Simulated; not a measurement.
# Ga2CaAl2P, PBE: a self-consistent calculation at fixed positions

Program: an electronic-structure code (development build), plane waves with its own PAW datasets. The cell is a crystal's, with a point defect. It was generated, and needn't be a real material.

## Input

Lengths are in Å, energies in eV and positions fractional. Keys for the starting density, mixing and convergence are left out.

```yaml
crystal:
  lattice:
    - [-0.030245, 4.460379, -0.002991]
    - [4.453165, -0.030245, -0.013285]
    - [2.228564, 2.218917, -5.740147]
  atoms:
    - { symbol: Ga, position: [0.390271, 0.386013, 0.227988] }
    - { symbol: Ga, position: [0.609367, 0.621979, 0.779334] }
    - { symbol: Ca, position: [0.991871, 0.004693, 0.009785] }
    - { symbol: Al, position: [0.744919, 0.265897, 0.487923] }
    - { symbol: Al, position: [0.234382, 0.737613, 0.499101] }
    - { symbol: P, position: [0.866762, 0.709707, 0.446612] }
kpoints:
  mp_grid: { grid: [4, 4, 3], shift: [0.0, 0.5, 0.0] }
magnetization:
  spin_polarized: false
scf:
  occupations: { method: fermi_dirac }
  lower_state_search: "off"
hamiltonian:
  pseudopotentials: { kind: paw }
  xc: pbe
basis:
  ecutwfc: 420
```

## Result

- Free energy: -11208.3688 eV per cell, -1868.0615 eV per atom (its zero depends on the PAW datasets)
- Energy extrapolated to zero smearing: -11208.3208 eV per cell
- Valence electrons: 47
- k-points at the start of the run: 24
- Spin: not polarised

Electrons near each atom are the smooth valence density's integral over a sphere (radii in Å: Ga 1.40, Ca 1.40, Al 1.40, P 1.39). The spheres may overlap, only waves up to 11 Å⁻¹ are summed, and the values aren't ionic charges.

| Atom | Electrons |
|---|---|
| Ga 1 | 12.08 |
| Ga 2 | 12.52 |
| Ca 3 | 8.47 |
| Al 4 | 2.61 |
| Al 5 | 2.86 |
| P 6 | 5.85 |

Long-wave Fourier components of the smooth valence density, as its integral over the cell times exp(-iG·r), in electrons:

| h k l | d, Å | Re | Im |
|---|---|---|---|
| 0 0 1 | 5.732 | 4.33 | -2.07 |
| 0 1 1 | 4.159 | -7.69 | -2.37 |
| 1 0 1 | 4.159 | -10.0 | -2.54 |
| 1 0 0 | 4.155 | -7.15 | 2.59 |
| 0 1 0 | 4.142 | -9.53 | 3.13 |
| 1 -1 0 | 3.173 | 24.4 | -0.97 |
| 1 1 1 | 3.130 | 25.1 | -1.54 |
| 0 1 2 | 2.909 | 12.5 | -0.42 |
| 1 0 2 | 2.904 | 15.1 | 0.94 |
| 1 0 -1 | 2.900 | 12.6 | 0.06 |
| 0 1 -1 | 2.891 | 15.2 | -1.65 |
| 0 0 2 | 2.866 | -9.36 | 1.35 |
| 1 -1 -1 | 2.780 | 9.22 | 2.65 |
| 1 -1 1 | 2.772 | 6.50 | 1.27 |

This state isn't known to be the ground state.
